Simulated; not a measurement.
# Sc6CoTe2, PBE: a self-consistent calculation at fixed positions

Program: an electronic-structure code (development build), plane waves with its own PAW datasets. The cell is a known structure type with other elements put in, at an estimated volume. It was generated, and needn't be a real material.

## Input

Lengths are in Å, energies in eV and positions fractional. Keys for the starting density, mixing and convergence are left out.

```yaml
crystal:
  lattice:
    - [3.883474, 6.726369, 0.0]
    - [-3.883474, 6.726369, 0.0]
    - [0.0, 0.0, 3.86224]
  atoms:
    - { symbol: Sc, position: [0.242, 0.758, 0.0] }
    - { symbol: Sc, position: [0.758, 0.0, 0.0] }
    - { symbol: Sc, position: [0.0, 0.242, 0.0] }
    - { symbol: Sc, position: [0.6068, 0.3932, 0.5] }
    - { symbol: Sc, position: [0.3932, 0.0, 0.5] }
    - { symbol: Sc, position: [0.0, 0.6068, 0.5] }
    - { symbol: Co, position: [0.0, 0.0, 0.5] }
    - { symbol: Te, position: [0.3333, 0.3334, 0.0] }
    - { symbol: Te, position: [0.6667, 0.6666, 0.0] }
kpoints:
  mp_grid: { grid: [3, 3, 5], shift: [0.0, 0.0, 0.5] }
magnetization:
  spin_polarized: false
scf:
  occupations: { method: fermi_dirac }
  lower_state_search: "off"
hamiltonian:
  pseudopotentials: { kind: paw }
  xc: pbe
basis:
  ecutwfc: 420
```

## Result

- Free energy: -31906.9684 eV per cell, -3545.2187 eV per atom (its zero depends on the PAW datasets)
- Energy extrapolated to zero smearing: -31906.7863 eV per cell
- Valence electrons: 115
- k-points at the start of the run: 12
- Spin: not polarised

Electrons near each atom are the smooth valence density's integral over a sphere (radii in Å: Sc 1.40, Co 1.39, Te 1.40). The spheres may overlap, only waves up to 11 Å⁻¹ are summed, and the values aren't ionic charges.

| Atom | Electrons |
|---|---|
| Sc 1 | 9.56 |
| Sc 2 | 9.56 |
| Sc 3 | 9.56 |
| Sc 4 | 9.47 |
| Sc 5 | 9.47 |
| Sc 6 | 9.47 |
| Co 7 | 16.58 |
| Te 8 | 14.27 |
| Te 9 | 14.27 |

Long-wave Fourier components of the smooth valence density, as its integral over the cell times exp(-iG·r), in electrons:

| h k l | d, Å | Re | Im |
|---|---|---|---|
| 0 1 0 | 6.726 | 7.07 | 0.00 |
| 1 0 0 | 6.726 | 7.08 | 0.00 |
| 1 1 0 | 6.726 | 7.08 | 0.00 |
| 1 2 0 | 3.884 | 19.8 | -2.44 |
| 1 -1 0 | 3.884 | 19.8 | -2.44 |
| 2 1 0 | 3.884 | 19.8 | 2.44 |
| 0 0 1 | 3.862 | 8.40 | 0.00 |
| 0 2 0 | 3.363 | 6.12 | 0.00 |
| 2 0 0 | 3.363 | 6.10 | 0.00 |
| 2 2 0 | 3.363 | 6.10 | 0.00 |
| 0 1 1 | 3.349 | -12.1 | 0.00 |
| 0 1 -1 | 3.349 | -12.1 | 0.00 |
| 1 0 1 | 3.349 | -12.1 | 0.00 |
| 1 0 -1 | 3.349 | -12.1 | 0.00 |

This state isn't known to be the ground state.
